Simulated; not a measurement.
# ZnGaCo2, r2SCAN: a self-consistent calculation at fixed positions

Program: an electronic-structure code (development build), plane waves with its own PAW datasets. The cell is disordered. It was generated, and needn't be a real material.

## Input

Lengths are in Å, energies in eV and positions fractional. Keys for the starting density, mixing and convergence are left out.

```yaml
crystal:
  lattice:
    - [4.088109, 0.685212, -0.09657]
    - [0.108047, 2.977644, 0.1107]
    - [0.134967, -1.504691, 3.859676]
  atoms:
    - { symbol: Zn, position: [0.96417, 0.87896, 0.224115] }
    - { symbol: Ga, position: [0.620061, 0.684381, 0.587387] }
    - { symbol: Co, position: [0.105429, 0.136918, 0.789197] }
    - { symbol: Co, position: [0.578037, 0.395339, 0.022075] }
kpoints:
  mp_grid: { grid: [5, 6, 5], shift: [0.5, 0.0, 0.5] }
magnetization:
  spin_polarized: false
scf:
  occupations: { method: cold, width: 0.0745 }
  lower_state_search: "off"
hamiltonian:
  pseudopotentials: { kind: paw }
  xc: r2scan
basis:
  ecutwfc: 500
```

## Result

- Free energy: -17376.7396 eV per cell, -4344.1849 eV per atom (its zero depends on the PAW datasets)
- Energy extrapolated to zero smearing: -17376.7400 eV per cell
- Valence electrons: 59
- k-points at the start of the run: 76
- Spin: not polarised

Electrons near each atom are the smooth valence density's integral over a sphere (radii in Å: Zn 1.40, Ga 1.40, Co 1.39). The spheres may overlap, only waves up to 11 Å⁻¹ are summed, and the values aren't ionic charges.

| Atom | Electrons |
|---|---|
| Zn 1 | 11.99 |
| Ga 2 | 12.81 |
| Co 3 | 17.16 |
| Co 4 | 17.35 |

Long-wave Fourier components of the smooth valence density, as its integral over the cell times exp(-iG·r), in electrons:

| h k l | d, Å | Re | Im |
|---|---|---|---|
| 1 0 0 | 4.062 | 0.50 | 7.28 |
| 0 0 1 | 3.917 | 10.2 | 7.70 |
| 1 0 1 | 2.844 | 5.22 | -1.27 |
| 1 0 -1 | 2.796 | -8.31 | -0.57 |
| 0 1 0 | 2.764 | 0.68 | -3.06 |
| 0 1 -1 | 2.709 | -12.7 | -16.7 |
| 1 1 0 | 2.525 | 13.3 | -11.0 |
| 1 1 -1 | 2.467 | -7.17 | 13.1 |
| 1 -1 0 | 2.103 | 26.2 | -7.69 |
| 1 -1 1 | 2.088 | -6.26 | -4.75 |
| 2 0 0 | 2.031 | 14.0 | -21.7 |
| 0 1 1 | 1.977 | 4.34 | -11.1 |
| 0 0 2 | 1.958 | -2.06 | -6.07 |
| 0 1 -2 | 1.917 | -26.3 | -6.24 |

This state isn't known to be the ground state.
